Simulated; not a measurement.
# Tl6Y2, PBEsol: a self-consistent calculation at fixed positions

Program: an electronic-structure code (development build), plane waves with its own PAW datasets. The cell is strained, with displaced atoms. It was generated, and needn't be a real material.

## Input

Lengths are in Å, energies in eV and positions fractional. Keys for the starting density, mixing and convergence are left out.

```yaml
crystal:
  lattice:
    - [4.734488, 0.029125, -4.711857]
    - [0.033747, 4.697719, 0.004622]
    - [4.752821, 0.038369, 4.73019]
  atoms:
    - { symbol: Tl, position: [0.230306, 0.542236, 0.75443] }
    - { symbol: Tl, position: [0.741675, 0.51778, 0.270779] }
    - { symbol: Tl, position: [0.96959, 0.987972, 0.504049] }
    - { symbol: Tl, position: [0.512608, 0.001711, 0.034838] }
    - { symbol: Tl, position: [0.282378, 0.45469, 0.253488] }
    - { symbol: Tl, position: [0.729087, 0.452597, 0.76092] }
    - { symbol: "Y", position: [0.008862, 0.036123, 0.995078] }
    - { symbol: "Y", position: [0.496761, 0.957227, 0.518527] }
kpoints:
  mp_grid: { grid: [3, 4, 3], shift: [0.0, 0.5, 0.0] }
magnetization:
  spin_polarized: false
scf:
  occupations: { method: fermi_dirac }
  lower_state_search: "off"
hamiltonian:
  pseudopotentials: { kind: paw }
  xc: pbesol
basis:
  ecutwfc: 420
```

## Result

- Free energy: -75366.1427 eV per cell, -9420.7678 eV per atom (its zero depends on the PAW datasets)
- Energy extrapolated to zero smearing: -75366.0693 eV per cell
- Valence electrons: 100
- k-points at the start of the run: 18
- Spin: not polarised

Electrons near each atom are the smooth valence density's integral over a sphere (radii in Å: Tl 1.40, Y 1.40). The spheres may overlap, only waves up to 11 Å⁻¹ are summed, and the values aren't ionic charges.

| Atom | Electrons |
|---|---|
| Tl 1 | 11.36 |
| Tl 2 | 11.36 |
| Tl 3 | 11.34 |
| Tl 4 | 11.36 |
| Tl 5 | 11.35 |
| Tl 6 | 11.36 |
| Y 7 | 8.82 |
| Y 8 | 8.87 |

Long-wave Fourier components of the smooth valence density, as its integral over the cell times exp(-iG·r), in electrons:

| h k l | d, Å | Re | Im |
|---|---|---|---|
| 0 0 1 | 6.705 | -0.84 | -0.72 |
| 1 0 0 | 6.679 | -3.13 | 2.52 |
| 1 0 1 | 4.743 | -3.44 | 2.08 |
| 1 0 -1 | 4.721 | -4.03 | -6.17 |
| 0 1 0 | 4.697 | -3.46 | -1.01 |
| 0 1 1 | 3.868 | -1.00 | -4.74 |
| 1 1 0 | 3.858 | 3.33 | -0.09 |
| 1 -1 0 | 3.827 | 0.79 | 3.00 |
| 0 1 -1 | 3.827 | 1.82 | -3.75 |
| 1 1 1 | 3.362 | -3.77 | 6.02 |
| 0 0 2 | 3.353 | -4.39 | -0.78 |
| 2 0 0 | 3.340 | -3.37 | -0.42 |
| 1 -1 -1 | 3.333 | -3.90 | 7.32 |
| 1 1 -1 | 3.327 | -3.29 | -7.50 |

This state isn't known to be the ground state.
